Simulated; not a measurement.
# Mn4Sr2O6, PBE +U: a self-consistent calculation at fixed positions

Program: an electronic-structure code (development build), plane waves with its own PAW datasets. The cell is a known structure type with other elements put in, at an estimated volume. It was generated, and needn't be a real material.

## Input

Lengths are in Å, energies in eV and positions fractional. Keys for the starting density, mixing and convergence are left out.

```yaml
crystal:
  lattice:
    - [10.77504168, 0.0, 0.0]
    - [0.0, 3.93927057, 0.0]
    - [0.0, 0.0, 3.32643217]
  atoms:
    - { symbol: Mn, position: [0.072, 0.75, 0.72] }
    - { symbol: Mn, position: [0.428, 0.75, 0.72] }
    - { symbol: Mn, position: [0.572, 0.25, 0.28] }
    - { symbol: Mn, position: [0.928, 0.25, 0.28] }
    - { symbol: Sr, position: [0.25, 0.25, 0.245] }
    - { symbol: Sr, position: [0.75, 0.75, 0.755] }
    - { symbol: O, position: [0.064, 0.25, 0.753] }
    - { symbol: O, position: [0.436, 0.25, 0.753] }
    - { symbol: O, position: [0.564, 0.75, 0.247] }
    - { symbol: O, position: [0.936, 0.75, 0.247] }
    - { symbol: O, position: [0.25, 0.75, 0.387] }
    - { symbol: O, position: [0.75, 0.25, 0.613] }
kpoints:
  mp_grid: { grid: [2, 5, 5], shift: [0.5, 0.0, 0.5] }
magnetization:
  spin_polarized: true
scf:
  occupations: { method: fermi_dirac, width: 0.1384 }
hamiltonian:
  pseudopotentials: { kind: paw }
  xc: pbe
  hubbard:
    projectors: all-electron-ortho-atomic
    sites: [{ species: Mn, l: d, u: 6.71, j: 0.95 }]
basis:
  ecutwfc: 420
```

## Result

- Free energy: -26085.0716 eV per cell, -2173.7560 eV per atom (its zero depends on the PAW datasets)
- Energy extrapolated to zero smearing: -26085.0714 eV per cell
- Valence electrons: 116
- k-points at the start of the run: 25 (the crystal's symmetry wasn't imposed)
- Spin: collinear
- Total spin moment of the cell: about 0.0 μB

Electrons near each atom are the smooth valence density's integral over a sphere (radii in Å: Mn 1.40, Sr 1.40, O 0.95). The spheres may overlap, only waves up to 11 Å⁻¹ are summed, and the values aren't ionic charges. The spin moments are the program's own, from other spheres that don't overlap.

| Atom | Electrons | Spin moment, μB |
|---|---|---|
| Mn 1 | 14.50 | 3.97 |
| Mn 2 | 14.50 | -3.97 |
| Mn 3 | 14.50 | 3.97 |
| Mn 4 | 14.50 | -3.97 |
| Sr 5 | 8.72 | 0.00 |
| Sr 6 | 8.72 | 0.00 |
| O 7 | 5.79 | -0.02 |
| O 8 | 5.79 | 0.02 |
| O 9 | 5.79 | -0.02 |
| O 10 | 5.79 | 0.02 |
| O 11 | 5.83 | 0.00 |
| O 12 | 5.83 | 0.00 |

Long-wave Fourier components of the smooth valence density, as its integral over the cell times exp(-iG·r), in electrons:

| h k l | d, Å | Re | Im |
|---|---|---|---|
| 2 0 0 | 5.388 | 21.2 | 0.00 |
| 1 1 0 | 3.700 | 10.6 | 0.00 |
| 1 -1 0 | 3.700 | -10.6 | 0.00 |
| 0 0 1 | 3.326 | -14.9 | 0.00 |
| 1 0 1 | 3.178 | 9.33 | 0.00 |
| 1 0 -1 | 3.178 | -9.33 | 0.00 |
| 2 0 1 | 2.830 | 2.02 | 0.00 |
| 2 0 -1 | 2.830 | 2.02 | 0.00 |
| 4 0 0 | 2.694 | 7.02 | 0.00 |
| 3 1 0 | 2.654 | 21.4 | 0.00 |
| 3 -1 0 | 2.654 | -21.4 | 0.00 |
| 0 1 1 | 2.542 | -22.7 | 0.00 |
| 0 1 -1 | 2.542 | 22.7 | 0.00 |
| 1 1 1 | 2.474 | -9.37 | 0.00 |

This state isn't known to be the ground state.
